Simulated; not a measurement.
# CH4, PBE: a self-consistent calculation at fixed positions

Program: an electronic-structure code (development build), plane waves with its own PAW datasets. The system is an isolated atom, molecule or cluster in a periodic box.

## Input

Lengths are in Å, energies in eV and positions fractional. Keys for the starting density, mixing and convergence are left out.

```yaml
crystal:
  lattice:
    - [9.525419, 0.0, 0.0]
    - [0.0, 9.525678, 0.0]
    - [0.0, 0.0, 9.15769]
  atoms:
    - { symbol: C, position: [0.48748274, 0.506936005, 0.494202041] }
    - { symbol: H, position: [0.483882145, 0.404449188, 0.536520143] }
    - { symbol: H, position: [0.59553981, 0.513927484, 0.448176212] }
    - { symbol: H, position: [0.487613942, 0.595550812, 0.579298612] }
    - { symbol: H, position: [0.40446019, 0.521859177, 0.420701388] }
kpoints:
  mp_grid: { grid: [1, 1, 1], shift: [0.0, 0.0, 0.0] }
magnetization:
  spin_polarized: false
scf:
  occupations: { method: fermi_dirac }
  lower_state_search: "off"
hamiltonian:
  pseudopotentials: { kind: paw }
  xc: pbe
basis:
  ecutwfc: 420
```

## Result

- Free energy: -315.5018 eV per cell, -63.1004 eV per atom (its zero depends on the PAW datasets)
- Energy extrapolated to zero smearing: -315.5018 eV per cell
- Valence electrons: 8
- k-points at the start of the run: 1
- Spin: not polarised

Electrons near each atom are the smooth valence density's integral over a sphere (radii in Å: C 1.06, H 0.66). The spheres may overlap, only waves up to 11 Å⁻¹ are summed, and the values aren't ionic charges.

| Atom | Electrons |
|---|---|
| C 1 | 4.60 |
| H 2 | 0.92 |
| H 3 | 0.84 |
| H 4 | 0.80 |
| H 5 | 0.92 |

Long-wave Fourier components of the smooth valence density, as its integral over the cell times exp(-iG·r), in electrons:

| h k l | d, Å | Re | Im |
|---|---|---|---|
| 0 1 0 | 9.526 | -7.29 | 0.38 |
| 1 0 0 | 9.525 | -7.28 | -0.47 |
| 0 0 1 | 9.158 | -7.28 | -0.22 |
| 1 1 0 | 6.736 | 6.65 | 0.09 |
| 1 -1 0 | 6.736 | 6.61 | 0.75 |
| 0 1 1 | 6.602 | 6.61 | 0.00 |
| 0 1 -1 | 6.602 | 6.67 | -0.60 |
| 1 0 1 | 6.602 | 6.62 | 0.51 |
| 1 0 -1 | 6.602 | 6.66 | 0.30 |
| 1 1 1 | 5.426 | -6.00 | -0.30 |
| 1 1 -1 | 5.426 | -6.14 | 0.09 |
| 1 -1 1 | 5.426 | -6.05 | -0.80 |
| 1 -1 -1 | 5.426 | -6.03 | -0.44 |
| 0 2 0 | 4.763 | 5.53 | -0.65 |

This state isn't known to be the ground state.
